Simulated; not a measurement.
# Sb5O10, r2SCAN: a self-consistent calculation at fixed positions

Program: an electronic-structure code (development build), plane waves with its own PAW datasets. The cell is a slab in vacuum. It was generated, and needn't be a real material.

## Input

Lengths are in Å, energies in eV and positions fractional. Keys for the starting density, mixing and convergence are left out.

```yaml
crystal:
  lattice:
    - [9.291114, 0.0, 0.0]
    - [-0.928062, -3.989972, 0.0]
    - [0.0, 0.0, 19.657048]
  atoms:
    - { symbol: Sb, position: [0.672559, 0.270711, 0.059635] }
    - { symbol: Sb, position: [0.301008, 0.577535, 0.12722] }
    - { symbol: Sb, position: [0.93951, 0.894409, 0.198926] }
    - { symbol: Sb, position: [0.567032, 0.190198, 0.262439] }
    - { symbol: Sb, position: [0.19033, 0.495711, 0.336334] }
    - { symbol: O, position: [0.199185, 0.53816, 0.008352] }
    - { symbol: O, position: [0.836753, 0.83416, 0.077987] }
    - { symbol: O, position: [0.461323, 0.161331, 0.149019] }
    - { symbol: O, position: [0.081393, 0.464653, 0.215035] }
    - { symbol: O, position: [0.720918, 0.789811, 0.282481] }
    - { symbol: O, position: [0.515053, 0.688112, 0.043872] }
    - { symbol: O, position: [0.153022, 0.016446, 0.108961] }
    - { symbol: O, position: [0.778861, 0.29053, 0.180015] }
    - { symbol: O, position: [0.406556, 0.619179, 0.249783] }
    - { symbol: O, position: [0.040408, 0.938177, 0.31996] }
kpoints:
  mp_grid: { grid: [2, 5, 1], shift: [0.5, 0.0, 0.0] }
magnetization:
  spin_polarized: false
scf:
  occupations: { method: fermi_dirac, width: 0.0371 }
  lower_state_search: "off"
hamiltonian:
  pseudopotentials: { kind: paw }
  xc: r2scan
basis:
  ecutwfc: 500
```

## Result

- Free energy: -38154.1035 eV per cell, -2543.6069 eV per atom (its zero depends on the PAW datasets)
- Energy extrapolated to zero smearing: -38154.0589 eV per cell
- Valence electrons: 135
- k-points at the start of the run: 5
- Spin: not polarised

Electrons near each atom are the smooth valence density's integral over a sphere (radii in Å: Sb 1.40, O 0.95). The spheres may overlap, only waves up to 11 Å⁻¹ are summed, and the values aren't ionic charges.

| Atom | Electrons |
|---|---|
| Sb 1 | 12.46 |
| Sb 2 | 12.42 |
| Sb 3 | 12.44 |
| Sb 4 | 12.55 |
| Sb 5 | 12.55 |
| O 6 | 5.17 |
| O 7 | 5.37 |
| O 8 | 5.46 |
| O 9 | 5.46 |
| O 10 | 5.41 |
| O 11 | 5.38 |
| O 12 | 5.35 |
| O 13 | 5.45 |
| O 14 | 5.45 |
| O 15 | 5.40 |

Long-wave Fourier components of the smooth valence density, as its integral over the cell times exp(-iG·r), in electrons:

| h k l | d, Å | Re | Im |
|---|---|---|---|
| 0 0 1 | 19.657 | 45.3 | -98.9 |
| 0 0 2 | 9.829 | -32.2 | -37.3 |
| 1 0 0 | 9.050 | -2.80 | -5.15 |
| 1 0 1 | 8.220 | -12.6 | 4.62 |
| 1 0 -1 | 8.220 | -5.34 | 6.83 |
| 1 0 2 | 6.657 | 1.61 | 7.05 |
| 1 0 -2 | 6.657 | -14.5 | -6.49 |
| 0 0 3 | 6.552 | 3.37 | -0.94 |
| 1 0 3 | 5.307 | -10.6 | -0.74 |
| 1 0 -3 | 5.307 | 2.05 | -6.30 |
| 0 0 4 | 4.914 | 3.94 | -23.0 |
| 2 0 0 | 4.525 | -6.93 | -15.0 |
| 2 0 1 | 4.410 | -15.6 | 0.52 |
| 2 0 -1 | 4.410 | -0.67 | 3.61 |

This state isn't known to be the ground state.
